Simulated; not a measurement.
# TiOH7C2, PBE: a self-consistent calculation at fixed positions

Program: an electronic-structure code (development build), plane waves with its own PAW datasets. The system is an isolated atom, molecule or cluster in a periodic box.

## Input

Lengths are in Å, energies in eV and positions fractional. Keys for the starting density, mixing and convergence are left out.

```yaml
crystal:
  lattice:
    - [14.887368, 0.0, 0.0]
    - [0.0, 14.887368, 0.0]
    - [0.0, 0.0, 14.887368]
  atoms:
    - { symbol: Ti, position: [0.5, 0.5, 0.5], spin: 1 }
    - { symbol: O, position: [0.639861435, 0.5, 0.5] }
    - { symbol: H, position: [0.667401562, 0.5, 0.559110516] }
    - { symbol: C, position: [0.419594044, 0.639267201, 0.5] }
    - { symbol: H, position: [0.407513332, 0.660191607, 0.569114918] }
    - { symbol: H, position: [0.459349521, 0.690119244, 0.465442541] }
    - { symbol: H, position: [0.355677144, 0.63026397, 0.465442541] }
    - { symbol: C, position: [0.419594044, 0.360732799, 0.5] }
    - { symbol: H, position: [0.407513332, 0.339808393, 0.569114918] }
    - { symbol: H, position: [0.355677144, 0.36973603, 0.465442541] }
    - { symbol: H, position: [0.459349521, 0.309880756, 0.465442541] }
kpoints:
  mp_grid: { grid: [1, 1, 1], shift: [0.0, 0.0, 0.0] }
magnetization:
  spin_polarized: true
scf:
  occupations: { method: fermi_dirac }
hamiltonian:
  pseudopotentials: { kind: paw }
  xc: pbe
basis:
  ecutwfc: 420
```

## Result

- Free energy: -3679.0698 eV per cell, -334.4609 eV per atom (its zero depends on the PAW datasets)
- Energy extrapolated to zero smearing: -3679.0649 eV per cell
- Valence electrons: 33
- k-points at the start of the run: 1
- Spin: collinear
- Total spin moment of the cell: about 1.0 μB

Electrons near each atom are the smooth valence density's integral over a sphere (radii in Å: Ti 1.40, O 0.95, H 0.66, C 1.06). The spheres may overlap, only waves up to 11 Å⁻¹ are summed, and the values aren't ionic charges. The spin moments are the program's own, from other spheres that don't overlap.

| Atom | Electrons | Spin moment, μB |
|---|---|---|
| Ti 1 | 10.50 | 0.68 |
| O 2 | 5.74 | -0.01 |
| H 3 | 1.04 | 0.00 |
| C 4 | 4.34 | -0.01 |
| H 5 | 0.86 | 0.00 |
| H 6 | 0.86 | 0.00 |
| H 7 | 0.87 | 0.00 |
| C 8 | 4.34 | -0.01 |
| H 9 | 0.86 | 0.00 |
| H 10 | 0.87 | 0.00 |
| H 11 | 0.86 | 0.00 |

Long-wave Fourier components of the smooth valence density, as its integral over the cell times exp(-iG·r), in electrons:

| h k l | d, Å | Re | Im |
|---|---|---|---|
| 0 0 1 | 14.887 | -32.0 | 0.25 |
| 0 1 0 | 14.887 | -26.6 | 0.00 |
| 1 0 0 | 14.887 | -27.5 | -1.47 |
| 0 1 1 | 10.527 | 25.9 | -0.26 |
| 0 1 -1 | 10.527 | 25.9 | 0.26 |
| 1 0 1 | 10.527 | 26.5 | 1.14 |
| 1 0 -1 | 10.527 | 26.9 | 1.48 |
| 1 1 0 | 10.527 | 22.1 | -1.24 |
| 1 -1 0 | 10.527 | 22.1 | -1.24 |
| 1 1 1 | 8.595 | -21.3 | 1.46 |
| 1 1 -1 | 8.595 | -21.8 | 1.10 |
| 1 -1 1 | 8.595 | -21.3 | 1.46 |
| 1 -1 -1 | 8.595 | -21.8 | 1.10 |
| 0 0 2 | 7.444 | 29.3 | -0.35 |

This state isn't known to be the ground state.
